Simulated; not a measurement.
# TaAs3, PBEsol: a self-consistent calculation at fixed positions

Program: an electronic-structure code (development build), plane waves with its own PAW datasets. The cell is a known structure type with other elements put in, at an estimated volume. It was generated, and needn't be a real material.

## Input

Lengths are in Å, energies in eV and positions fractional. Keys for the starting density, mixing and convergence are left out.

```yaml
crystal:
  lattice:
    - [0.0, 4.251012, 0.0]
    - [4.251012, 0.0, 0.0]
    - [2.125506, 2.125506, -4.725671]
  atoms:
    - { symbol: Ta, position: [0.5, 0.5, 0.0] }
    - { symbol: As, position: [0.0, 0.0, 0.0] }
    - { symbol: As, position: [0.75, 0.25, 0.5] }
    - { symbol: As, position: [0.25, 0.75, 0.5] }
kpoints:
  mp_grid: { grid: [5, 5, 4], shift: [0.5, 0.5, 0.0] }
magnetization:
  spin_polarized: false
scf:
  occupations: { method: fermi_dirac }
  lower_state_search: "off"
hamiltonian:
  pseudopotentials: { kind: paw }
  xc: pbesol
basis:
  ecutwfc: 420
```

## Result

- Free energy: -24243.5668 eV per cell, -6060.8917 eV per atom (its zero depends on the PAW datasets)
- Energy extrapolated to zero smearing: -24243.5129 eV per cell
- Valence electrons: 58
- k-points at the start of the run: 33
- Spin: not polarised

Electrons near each atom are the smooth valence density's integral over a sphere (radii in Å: Ta 1.40, As 1.40). The spheres may overlap, only waves up to 11 Å⁻¹ are summed, and the values aren't ionic charges.

| Atom | Electrons |
|---|---|
| Ta 1 | 10.73 |
| As 2 | 13.87 |
| As 3 | 13.76 |
| As 4 | 13.76 |

Long-wave Fourier components of the smooth valence density, as its integral over the cell times exp(-iG·r), in electrons:

| h k l | d, Å | Re | Im |
|---|---|---|---|
| 0 0 1 | 4.726 | -2.97 | 0.00 |
| 0 1 0 | 3.877 | 3.26 | 0.00 |
| 0 1 1 | 3.877 | 3.26 | 0.00 |
| 1 0 0 | 3.877 | 3.26 | 0.00 |
| 1 0 1 | 3.877 | 3.26 | 0.00 |
| 1 1 1 | 3.006 | -3.55 | 0.00 |
| 1 -1 0 | 3.006 | -3.55 | 0.00 |
| 1 1 0 | 2.536 | 31.7 | 0.00 |
| 1 1 2 | 2.536 | 31.7 | 0.00 |
| 1 -1 1 | 2.536 | 31.7 | 0.00 |
| 1 -1 -1 | 2.536 | 31.7 | 0.00 |
| 0 1 2 | 2.531 | 3.77 | 0.00 |
| 0 1 -1 | 2.531 | 3.76 | 0.00 |
| 1 0 2 | 2.531 | 3.77 | 0.00 |

This state isn't known to be the ground state.
